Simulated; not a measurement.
# P2Cu2Th, LDA with spin-orbit coupling: a self-consistent calculation at fixed positions

Program: an electronic-structure code (development build), plane waves with its own PAW datasets. The cell is strained, with displaced atoms. It was generated, and needn't be a real material.

## Input

Lengths are in Å, energies in eV and positions fractional. Keys for the starting density, mixing and convergence are left out.

```yaml
crystal:
  lattice:
    - [2.098027, 3.511391, -0.043392]
    - [-2.057391, 3.48793, 0.045749]
    - [-0.143161, 0.002186, 6.690939]
  atoms:
    - { symbol: P, position: [0.356844, 0.34665, 0.267231] }
    - { symbol: P, position: [0.716468, 0.619002, 0.752169] }
    - { symbol: Cu, position: [0.325638, 0.336863, 0.639022], spin: 1, spin_axis: [-0.02139, 0.00033, 0.99977] }
    - { symbol: Cu, position: [0.672917, 0.651762, 0.367062], spin: 1, spin_axis: [-0.02139, 0.00033, 0.99977] }
    - { symbol: Th, position: [0.96656, 0.019602, 0.992194] }
kpoints:
  mp_grid: { grid: [5, 5, 3], shift: [0.5, 0.5, 0.0] }
magnetization:
  noncollinear: true
  spin_orbit: true
scf:
  occupations: { method: cold, width: 0.025 }
hamiltonian:
  pseudopotentials: { kind: paw_fr }
  xc: lda
basis:
  ecutwfc: 420
```

## Result

- Free energy: -27509.2715 eV per cell, -5501.8543 eV per atom (its zero depends on the PAW datasets)
- Energy extrapolated to zero smearing: -27509.2715 eV per cell
- Valence electrons: 60
- k-points at the start of the run: 75
- Spin: spinor wavefunctions, with every site's spin moment under 0.01 μB

Electrons near each atom are the smooth valence density's integral over a sphere (radii in Å: P 1.39, Cu 1.40, Th 1.40). The spheres may overlap, only waves up to 11 Å⁻¹ are summed, and the values aren't ionic charges.

| Atom | Electrons |
|---|---|
| P 1 | 4.68 |
| P 2 | 4.78 |
| Cu 3 | 18.54 |
| Cu 4 | 18.54 |
| Th 5 | 8.56 |

Long-wave Fourier components of the smooth valence density, as its integral over the cell times exp(-iG·r), in electrons:

| h k l | d, Å | Re | Im |
|---|---|---|---|
| 0 0 1 | 6.686 | -14.6 | 0.91 |
| 1 0 0 | 3.589 | -11.4 | 1.58 |
| 0 1 0 | 3.553 | -15.2 | -1.63 |
| 1 1 0 | 3.499 | -12.0 | 0.07 |
| 0 0 2 | 3.343 | -3.97 | 1.20 |
| 1 0 -1 | 3.212 | -2.93 | -0.20 |
| 0 1 1 | 3.187 | 30.9 | 0.01 |
| 1 0 1 | 3.115 | 29.4 | 1.72 |
| 1 1 1 | 3.102 | -2.51 | -0.33 |
| 1 1 -1 | 3.099 | 29.4 | 2.11 |
| 0 1 -1 | 3.091 | -1.17 | -0.63 |
| 1 0 -2 | 2.492 | 28.3 | 1.18 |
| 0 1 2 | 2.481 | -15.9 | -0.04 |
| 1 1 2 | 2.419 | 27.2 | 0.32 |

This state isn't known to be the ground state.
